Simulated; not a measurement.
# In2Sb2, a composed functional: a self-consistent calculation at fixed positions

Program: an electronic-structure code (development build), plane waves with its own PAW datasets. The cell is strained, with displaced atoms. It was generated, and needn't be a real material.

## Input

Lengths are in Å, energies in eV and positions fractional. Keys for the starting density, mixing and convergence are left out.

```yaml
crystal:
  lattice:
    - [-3.231727, 0.052134, 3.366845]
    - [3.211234, -0.182921, 3.346352]
    - [-0.235055, 6.507667, -0.130787]
  atoms:
    - { symbol: In, position: [0.983461, 0.067856, 0.977483] }
    - { symbol: In, position: [0.489779, 0.497285, 0.509625] }
    - { symbol: Sb, position: [0.018473, 0.46079, 0.249815] }
    - { symbol: Sb, position: [0.503479, 0.976286, 0.77472] }
kpoints:
  mp_grid: { grid: [2, 2, 2], shift: [0, 0, 0] }
magnetization:
  spin_polarized: false
scf:
  occupations: { method: fermi_dirac }
hamiltonian:
  pseudopotentials: { kind: paw }
  xc: { preset: r2scan0, exx: 0.16 }
basis:
  ecutwfc: 500
```

## Result

The hybrid ran on the mesh above. Its free energy and density were then corrected to a 4×4×3 mesh, by adding the change that an r2SCAN run showed between the two meshes.

- Free energy: -24221.4528 eV per cell, -6055.3632 eV per atom (its zero depends on the PAW datasets)
- Valence electrons: 56
- k-points at the start of the run: 8
- Spin: not polarised

Electrons near each atom are the smooth valence density's integral over a sphere (radii in Å: In 1.40, Sb 1.40). The spheres may overlap, only waves up to 11 Å⁻¹ are summed, and the values aren't ionic charges.

| Atom | Electrons |
|---|---|
| In 1 | 11.61 |
| In 2 | 11.40 |
| Sb 3 | 13.25 |
| Sb 4 | 13.24 |

Long-wave Fourier components of the smooth valence density, as its integral over the cell times exp(-iG·r), in electrons:

| h k l | d, Å | Re | Im |
|---|---|---|---|
| 0 0 1 | 6.491 | 1.93 | 2.01 |
| 1 0 0 | 4.662 | -0.10 | -0.70 |
| 0 1 0 | 4.623 | -0.66 | -5.40 |
| 0 1 -1 | 3.916 | 22.6 | -24.8 |
| 1 0 1 | 3.832 | 14.7 | -18.9 |
| 1 0 -1 | 3.743 | 17.5 | 21.6 |
| 0 1 1 | 3.631 | 14.6 | 17.5 |
| 1 1 0 | 3.354 | -3.24 | -4.45 |
| 0 0 2 | 3.245 | -2.79 | 4.12 |
| 1 -1 0 | 3.215 | -3.17 | 9.31 |
| 1 1 -1 | 3.030 | -2.06 | -4.75 |
| 1 -1 1 | 2.968 | -1.35 | 4.66 |
| 1 1 1 | 2.933 | -1.54 | -1.56 |
| 1 -1 -1 | 2.801 | -3.37 | 2.48 |

This state isn't known to be the ground state.
